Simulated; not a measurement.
# O6Ti2Hg2, a composed functional: a self-consistent calculation at fixed positions

Program: an electronic-structure code (development build), plane waves with its own PAW datasets. The cell is strained, with displaced atoms. It was generated, and needn't be a real material.

## Input

Lengths are in Å, energies in eV and positions fractional. Keys for the starting density, mixing and convergence are left out.

```yaml
crystal:
  lattice:
    - [2.53849, 4.555046, -0.079812]
    - [-2.775479, 4.691872, 0.072846]
    - [-2.8252, 1.606172, 4.409471]
  atoms:
    - { symbol: O, position: [0.606234, 0.098794, 0.738277] }
    - { symbol: O, position: [0.249675, 0.916542, 0.751375] }
    - { symbol: O, position: [0.833413, 0.491592, 0.760524] }
    - { symbol: O, position: [0.755244, 0.037449, 0.256466] }
    - { symbol: O, position: [0.309584, 0.886206, 0.273753] }
    - { symbol: O, position: [0.141589, 0.492873, 0.268229] }
    - { symbol: Ti, position: [0.001997, 0.981525, 0.018857] }
    - { symbol: Ti, position: [0.50606, 0.982539, 0.494816] }
    - { symbol: Hg, position: [0.233002, 0.51989, 0.737732] }
    - { symbol: Hg, position: [0.6848, 0.525369, 0.227811] }
kpoints:
  mp_grid: { grid: [4, 5, 4], shift: [0.0, 0.5, 0.0] }
magnetization:
  spin_polarized: false
scf:
  occupations: { method: fermi_dirac }
  lower_state_search: "off"
hamiltonian:
  pseudopotentials: { kind: paw }
  xc: { exchange: r2scan, correlation: pbesol }
basis:
  ecutwfc: 500
```

## Result

- Free energy: -36123.8903 eV per cell, -3612.3890 eV per atom (its zero depends on the PAW datasets)
- Energy extrapolated to zero smearing: -36123.8903 eV per cell
- Valence electrons: 100
- k-points at the start of the run: 42
- Spin: not polarised

Electrons near each atom are the smooth valence density's integral over a sphere (radii in Å: O 0.95, Ti 1.40, Hg 1.40). The spheres may overlap, only waves up to 11 Å⁻¹ are summed, and the values aren't ionic charges.

| Atom | Electrons |
|---|---|
| O 1 | 5.78 |
| O 2 | 5.77 |
| O 3 | 5.83 |
| O 4 | 5.84 |
| O 5 | 5.89 |
| O 6 | 5.78 |
| Ti 7 | 12.27 |
| Ti 8 | 12.25 |
| Hg 9 | 18.64 |
| Hg 10 | 18.54 |

Long-wave Fourier components of the smooth valence density, as its integral over the cell times exp(-iG·r), in electrons:

| h k l | d, Å | Re | Im |
|---|---|---|---|
| 0 1 1 | 4.495 | 1.50 | -1.68 |
| 1 1 0 | 4.357 | 2.54 | 0.69 |
| 0 0 1 | 4.329 | -0.68 | -1.11 |
| 1 0 0 | 4.185 | -4.38 | -2.15 |
| 1 0 -1 | 3.791 | -5.77 | -0.12 |
| 1 1 1 | 3.757 | -3.42 | -7.09 |
| 0 1 0 | 3.722 | -5.20 | 7.19 |
| 0 1 2 | 2.737 | 29.0 | 0.37 |
| 1 2 1 | 2.724 | 27.6 | 2.53 |
| 1 1 -1 | 2.661 | 28.6 | 2.06 |
| 1 -1 -1 | 2.651 | 22.7 | 6.18 |
| 2 1 0 | 2.605 | 22.2 | 4.61 |
| 1 0 1 | 2.571 | 27.9 | 5.17 |
| 1 2 2 | 2.334 | -8.66 | -2.97 |

This state isn't known to be the ground state.
